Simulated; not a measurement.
# Au7K4Ge2, r2SCAN: a self-consistent calculation at fixed positions

Program: an electronic-structure code (development build), plane waves with its own PAW datasets. The cell matches entry 1510586 of the Crystallography Open Database, at 0.996 times its volume per atom.

## Input

Lengths are in Å, energies in eV and positions fractional. Keys for the starting density, mixing and convergence are left out.

```yaml
crystal:
  lattice:
    - [6.403035, 0.0, 0.0]
    - [-3.201517, 5.545192, 0.0]
    - [0.0, -3.696791, 9.29244]
  atoms:
    - { symbol: Au, position: [0.0, 0.0, 0.0] }
    - { symbol: K, position: [0.189, 0.378, 0.567] }
    - { symbol: K, position: [0.811, 0.622, 0.433] }
    - { symbol: Au, position: [0.77663, 0.98606, 0.76269] }
    - { symbol: Au, position: [0.77663, 0.55326, 0.76269] }
    - { symbol: Au, position: [0.20943, 0.98606, 0.76269] }
    - { symbol: Au, position: [0.22337, 0.01394, 0.23731] }
    - { symbol: Au, position: [0.79057, 0.01394, 0.23731] }
    - { symbol: Au, position: [0.22337, 0.44674, 0.23731] }
    - { symbol: Ge, position: [0.4551, 0.9102, 0.3653] }
    - { symbol: Ge, position: [0.5449, 0.0898, 0.6347] }
    - { symbol: K, position: [0.3144, 0.6288, 0.9432] }
    - { symbol: K, position: [0.6856, 0.3712, 0.0568] }
kpoints:
  mp_grid: { grid: [4, 4, 2], shift: [0.0, 0.5, 0.5] }
magnetization:
  spin_polarized: false
scf:
  occupations: { method: fermi_dirac }
  lower_state_search: "off"
hamiltonian:
  pseudopotentials: { kind: paw }
  xc: r2scan
basis:
  ecutwfc: 500
```

## Result

- Free energy: -106925.1018 eV per cell, -8225.0078 eV per atom (its zero depends on the PAW datasets)
- Energy extrapolated to zero smearing: -106925.0552 eV per cell
- Valence electrons: 197
- k-points at the start of the run: 10
- Spin: not polarised

Electrons near each atom are the smooth valence density's integral over a sphere (radii in Å: Au 1.40, K 1.40, Ge 1.40). The spheres may overlap, only waves up to 11 Å⁻¹ are summed, and the values aren't ionic charges.

| Atom | Electrons |
|---|---|
| Au 1 | 17.96 |
| K 2 | 7.85 |
| K 3 | 7.85 |
| Au 4 | 17.97 |
| Au 5 | 17.97 |
| Au 6 | 17.97 |
| Au 7 | 17.97 |
| Au 8 | 17.97 |
| Au 9 | 17.97 |
| Ge 10 | 13.29 |
| Ge 11 | 13.29 |
| K 12 | 7.84 |
| K 13 | 7.84 |

Long-wave Fourier components of the smooth valence density, as its integral over the cell times exp(-iG·r), in electrons:

| h k l | d, Å | Re | Im |
|---|---|---|---|
| 0 0 1 | 9.292 | 9.31 | 0.00 |
| 1 0 0 | 5.439 | 11.4 | 0.00 |
| 0 1 -1 | 5.439 | 11.4 | 0.00 |
| 1 -1 0 | 5.439 | 11.4 | 0.00 |
| 1 0 -1 | 5.152 | 50.2 | 0.00 |
| 1 -1 1 | 5.152 | 50.2 | 0.00 |
| 0 1 0 | 5.152 | 50.2 | 0.00 |
| 0 0 2 | 4.646 | -59.7 | 0.00 |
| 1 0 1 | 4.339 | -3.95 | 0.00 |
| 0 1 -2 | 4.339 | -3.94 | 0.00 |
| 1 -1 -1 | 4.339 | -3.95 | 0.00 |
| 0 1 1 | 3.932 | -0.67 | 0.00 |
| 1 0 -2 | 3.932 | -0.66 | 0.00 |
| 1 -1 2 | 3.932 | -0.66 | 0.00 |

This state isn't known to be the ground state.
